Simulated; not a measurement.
# Ni2Bi2As12O10Sb4V2, RPBE: a self-consistent calculation at fixed positions

Program: an electronic-structure code (development build), plane waves with its own PAW datasets. The cell is a stack of two films. It was generated, and needn't be a real material.

## Input

Lengths are in Å, energies in eV and positions fractional. Keys for the starting density, mixing and convergence are left out.

```yaml
crystal:
  lattice:
    - [10.394715, 0.012876, -0.05608]
    - [-1.413533, -6.108236, 0.165904]
    - [-0.056535, -0.275138, 10.672902]
  atoms:
    - { symbol: Ni, position: [0.465534, 0.29633, 0.212865] }
    - { symbol: Ni, position: [0.049179, 0.586369, 0.173534] }
    - { symbol: Bi, position: [0.773761, 0.200554, 0.156874] }
    - { symbol: Bi, position: [0.738875, 0.679398, 0.232909] }
    - { symbol: As, position: [0.131179, 0.10933, 0.210492] }
    - { symbol: As, position: [0.387314, 0.753351, 0.182371] }
    - { symbol: O, position: [0.672655, 0.367761, 0.295958] }
    - { symbol: O, position: [0.845216, 0.494361, 0.093031] }
    - { symbol: O, position: [0.575999, 0.255545, 0.045504] }
    - { symbol: O, position: [0.360409, 0.827217, 0.024953] }
    - { symbol: O, position: [0.277434, 0.222707, 0.12379] }
    - { symbol: O, position: [0.244319, 0.661071, 0.264874] }
    - { symbol: O, position: [0.051765, 0.900564, 0.126779] }
    - { symbol: O, position: [0.463566, 0.972747, 0.262644] }
    - { symbol: O, position: [0.010733, 0.291392, 0.212463] }
    - { symbol: O, position: [0.496663, 0.596238, 0.183455] }
    - { symbol: Sb, position: [0.264441, 0.622549, 0.697171] }
    - { symbol: Sb, position: [0.603647, 0.280792, 0.581476] }
    - { symbol: Sb, position: [0.634868, 0.866656, 0.872574] }
    - { symbol: Sb, position: [0.233517, 0.163638, 0.40369] }
    - { symbol: V, position: [0.931507, 0.102148, 0.631929] }
    - { symbol: V, position: [0.961442, 0.373613, 0.928096] }
    - { symbol: As, position: [0.934418, 0.776545, 0.636037] }
    - { symbol: As, position: [0.959138, 0.712237, 0.929925] }
    - { symbol: As, position: [0.086939, 0.306119, 0.76913] }
    - { symbol: As, position: [0.782323, 0.147632, 0.500562] }
    - { symbol: As, position: [0.796237, 0.182673, 0.790721] }
    - { symbol: As, position: [0.063615, 0.301809, 0.476337] }
    - { symbol: As, position: [0.338674, 0.356811, 0.57583] }
    - { symbol: As, position: [0.516687, 0.942797, 0.694808] }
    - { symbol: As, position: [0.498004, 0.102144, 0.402918] }
    - { symbol: As, position: [0.369115, 0.535508, 0.870939] }
kpoints:
  mp_grid: { grid: [2, 3, 2], shift: [0.5, 0.5, 0.0] }
magnetization:
  spin_polarized: false
scf:
  occupations: { method: gaussian, width: 0.0764 }
  lower_state_search: "off"
hamiltonian:
  pseudopotentials: { kind: paw }
  xc: rpbe
basis:
  ecutwfc: 420
```

## Result

- Free energy: -132321.5979 eV per cell, -4135.0499 eV per atom (its zero depends on the PAW datasets)
- Energy extrapolated to zero smearing: -132321.5582 eV per cell
- Valence electrons: 392
- k-points at the start of the run: 6
- Spin: not polarised

Electrons near each atom are the smooth valence density's integral over a sphere (radii in Å: Ni 1.38, Bi 1.40, As 1.40, O 0.95, Sb 1.40, V 1.40). The spheres may overlap, only waves up to 11 Å⁻¹ are summed, and the values aren't ionic charges.

| Atom | Electrons |
|---|---|
| Ni 1 | 17.83 |
| Ni 2 | 17.69 |
| Bi 3 | 13.00 |
| Bi 4 | 12.80 |
| As 5 | 15.65 |
| As 6 | 16.59 |
| O 7 | 5.67 |
| O 8 | 5.73 |
| O 9 | 5.39 |
| O 10 | 5.58 |
| O 11 | 5.62 |
| O 12 | 5.70 |
| O 13 | 5.76 |
| O 14 | 5.95 |
| O 15 | 5.69 |
| O 16 | 5.84 |
| Sb 17 | 13.48 |
| Sb 18 | 13.45 |
| Sb 19 | 13.19 |
| Sb 20 | 13.56 |
| V 21 | 13.32 |
| V 22 | 12.53 |
| As 23 | 14.18 |
| As 24 | 14.01 |
| As 25 | 14.35 |
| As 26 | 14.35 |
| As 27 | 14.32 |
| As 28 | 14.27 |
| As 29 | 14.24 |
| As 30 | 14.33 |
| As 31 | 14.68 |
| As 32 | 13.96 |

Long-wave Fourier components of the smooth valence density, as its integral over the cell times exp(-iG·r), in electrons:

| h k l | d, Å | Re | Im |
|---|---|---|---|
| 0 0 1 | 10.662 | 1.26 | -24.8 |
| 1 0 0 | 10.124 | 6.65 | -6.43 |
| 1 0 1 | 7.346 | -7.55 | 25.7 |
| 1 0 -1 | 7.337 | 31.7 | -13.1 |
| 0 1 0 | 6.100 | -4.64 | -59.9 |
| 1 -1 0 | 5.843 | -30.0 | 34.5 |
| 0 1 1 | 5.417 | -43.6 | 58.8 |
| 0 0 2 | 5.331 | -55.3 | -52.3 |
| 1 -1 -1 | 5.232 | 42.8 | 3.45 |
| 0 1 -1 | 5.181 | -20.1 | 48.4 |
| 2 0 0 | 5.062 | 38.1 | 19.1 |
| 1 -1 1 | 5.022 | -78.6 | -7.68 |
| 1 1 0 | 4.769 | -8.07 | 24.0 |
| 1 0 2 | 4.719 | 10.4 | 5.94 |

This state isn't known to be the ground state.
